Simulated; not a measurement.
# Sb2Te4Sn, PBE: a self-consistent calculation at fixed positions

Program: an electronic-structure code (development build), plane waves with its own PAW datasets. The cell is strained, with displaced atoms. It was generated, and needn't be a real material.

## Input

Lengths are in Å, energies in eV and positions fractional. Keys for the starting density, mixing and convergence are left out.

```yaml
crystal:
  lattice:
    - [4.377015, 0.001221, 0.061154]
    - [-2.187451, 3.797336, -0.015794]
    - [-1.990931, 1.320424, 14.387172]
  atoms:
    - { symbol: Sb, position: [0.436733, 0.564256, 0.283826] }
    - { symbol: Sb, position: [0.529492, 0.383383, 0.709927] }
    - { symbol: Te, position: [0.185803, 0.860042, 0.438371] }
    - { symbol: Te, position: [0.852774, 0.154999, 0.567961] }
    - { symbol: Sn, position: [0.97779, 0.986455, 0.998911] }
    - { symbol: Te, position: [0.27612, 0.740025, 0.862705] }
    - { symbol: Te, position: [0.740105, 0.318452, 0.148827] }
kpoints:
  mp_grid: { grid: [5, 5, 2], shift: [0.5, 0.0, 0.5] }
magnetization:
  spin_polarized: false
scf:
  occupations: { method: fermi_dirac }
  lower_state_search: "off"
hamiltonian:
  pseudopotentials: { kind: paw }
  xc: pbe
basis:
  ecutwfc: 420
```

## Result

- Free energy: -46913.1198 eV per cell, -6701.8743 eV per atom (its zero depends on the PAW datasets)
- Energy extrapolated to zero smearing: -46913.0863 eV per cell
- Valence electrons: 108
- k-points at the start of the run: 25
- Spin: not polarised

Electrons near each atom are the smooth valence density's integral over a sphere (radii in Å: Sb 1.40, Te 1.40, Sn 1.40). The spheres may overlap, only waves up to 11 Å⁻¹ are summed, and the values aren't ionic charges.

| Atom | Electrons |
|---|---|
| Sb 1 | 12.81 |
| Sb 2 | 12.83 |
| Te 3 | 13.97 |
| Te 4 | 13.95 |
| Sn 5 | 12.01 |
| Te 6 | 14.01 |
| Te 7 | 14.01 |

Long-wave Fourier components of the smooth valence density, as its integral over the cell times exp(-iG·r), in electrons:

| h k l | d, Å | Re | Im |
|---|---|---|---|
| 0 0 1 | 14.408 | -2.33 | -0.17 |
| 0 0 2 | 7.204 | 1.74 | -1.05 |
| 0 0 3 | 4.803 | -5.36 | 4.06 |
| 1 0 0 | 3.787 | -1.72 | -1.99 |
| 0 1 0 | 3.781 | 0.30 | -1.65 |
| 1 -1 -1 | 3.770 | 0.50 | -0.12 |
| 1 -1 0 | 3.747 | -6.18 | -2.39 |
| 0 1 1 | 3.745 | -0.81 | 8.27 |
| 1 0 -1 | 3.718 | -1.59 | 2.69 |
| 1 0 1 | 3.610 | 6.10 | 2.31 |
| 0 0 4 | 3.602 | 0.70 | 4.16 |
| 0 1 -1 | 3.574 | -3.00 | -1.62 |
| 1 -1 -2 | 3.555 | -4.05 | 3.96 |
| 1 -1 1 | 3.498 | 2.44 | -1.60 |

This state isn't known to be the ground state.
